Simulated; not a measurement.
# Sb2Eu2Mn2F2, r2SCAN +U: a self-consistent calculation at fixed positions

Program: an electronic-structure code (development build), plane waves with its own PAW datasets. The cell is strained, with displaced atoms. It was generated, and needn't be a real material.

## Input

Lengths are in Å, energies in eV and positions fractional. Keys for the starting density, mixing and convergence are left out.

```yaml
crystal:
  lattice:
    - [4.303688, -0.032553, -0.01643]
    - [-0.032553, 4.208885, 0.197726]
    - [-0.035951, 0.432663, 9.616324]
  symmetry: { detect: false, time_reversal: true }
  atoms:
    - { symbol: Sb, position: [0.024439, 0.445955, 0.321089] }
    - { symbol: Sb, position: [0.513053, 0.977035, 0.685579] }
    - { symbol: Eu, position: [0.505955, 0.997237, 0.13757], spin: 7.0 }
    - { symbol: Eu, position: [0.006854, 0.488899, 0.859978], spin: 7.0 }
    - { symbol: Mn, position: [0.003658, 0.996196, 0.492998], spin: 4.5 }
    - { symbol: Mn, position: [0.505386, 0.501737, 0.498423], spin: 4.5 }
    - { symbol: F, position: [0.491468, 0.503733, 0.009266] }
    - { symbol: F, position: [0.978108, 0.049903, 0.997701] }
kpoints:
  mp_grid: { grid: [4, 4, 2], shift: [0.0, 0.5, 0.5] }
magnetization:
  spin_polarized: true
  magnetic_field: 35.43
scf:
  occupations: { method: gaussian, width: 0.0166 }
  lower_state_search: standard
hamiltonian:
  pseudopotentials: { kind: paw }
  xc: r2scan
  hubbard:
    projectors: all-electron-ortho-atomic
    sites:
      - { species: Eu, l: f, u_eff: 2.72 }
      - { species: Mn, l: d, u_eff: 2.63 }
basis:
  ecutwfc: 500
```

## Result

- Free energy: -39993.8724 eV per cell, -4999.2341 eV per atom (its zero depends on the PAW datasets)
- Energy extrapolated to zero smearing: -39993.8724 eV per cell
- Valence electrons: 108
- k-points at the start of the run: 16
- Spin: collinear
- Total spin moment of the cell: about 14.0 μB

Electrons near each atom are the smooth valence density's integral over a sphere (radii in Å: Sb 1.40, Eu 1.40, Mn 1.40, F 0.96). The spheres may overlap, only waves up to 11 Å⁻¹ are summed, and the values aren't ionic charges. The spin moments are the program's own, from other spheres that don't overlap.

| Atom | Electrons | Spin moment, μB |
|---|---|---|
| Sb 1 | 13.44 | -0.01 |
| Sb 2 | 13.34 | -0.01 |
| Eu 3 | 14.83 | 6.73 |
| Eu 4 | 14.88 | 6.61 |
| Mn 5 | 14.13 | 4.14 |
| Mn 6 | 14.02 | -4.37 |
| F 7 | 6.75 | -0.01 |
| F 8 | 6.77 | -0.02 |

Long-wave Fourier components of the smooth valence density, as its integral over the cell times exp(-iG·r), in electrons:

| h k l | d, Å | Re | Im |
|---|---|---|---|
| 0 0 1 | 9.585 | -6.30 | -0.66 |
| 0 0 2 | 4.793 | 17.6 | 1.38 |
| 1 0 0 | 4.303 | -0.13 | -0.22 |
| 0 1 0 | 4.195 | 0.23 | -4.13 |
| 0 1 1 | 3.980 | -3.86 | -0.56 |
| 1 0 -1 | 3.935 | 1.07 | 2.17 |
| 1 0 1 | 3.916 | -2.20 | -0.71 |
| 0 1 -1 | 3.720 | 3.80 | -2.52 |
| 0 1 2 | 3.311 | 3.63 | -33.6 |
| 1 0 -2 | 3.212 | -2.20 | -35.1 |
| 0 0 3 | 3.195 | -9.93 | -4.04 |
| 1 0 2 | 3.192 | 2.73 | 36.9 |
| 1 -1 0 | 3.026 | -5.15 | 10.1 |
| 0 1 -2 | 3.022 | -4.96 | 30.7 |

This state isn't known to be the ground state.
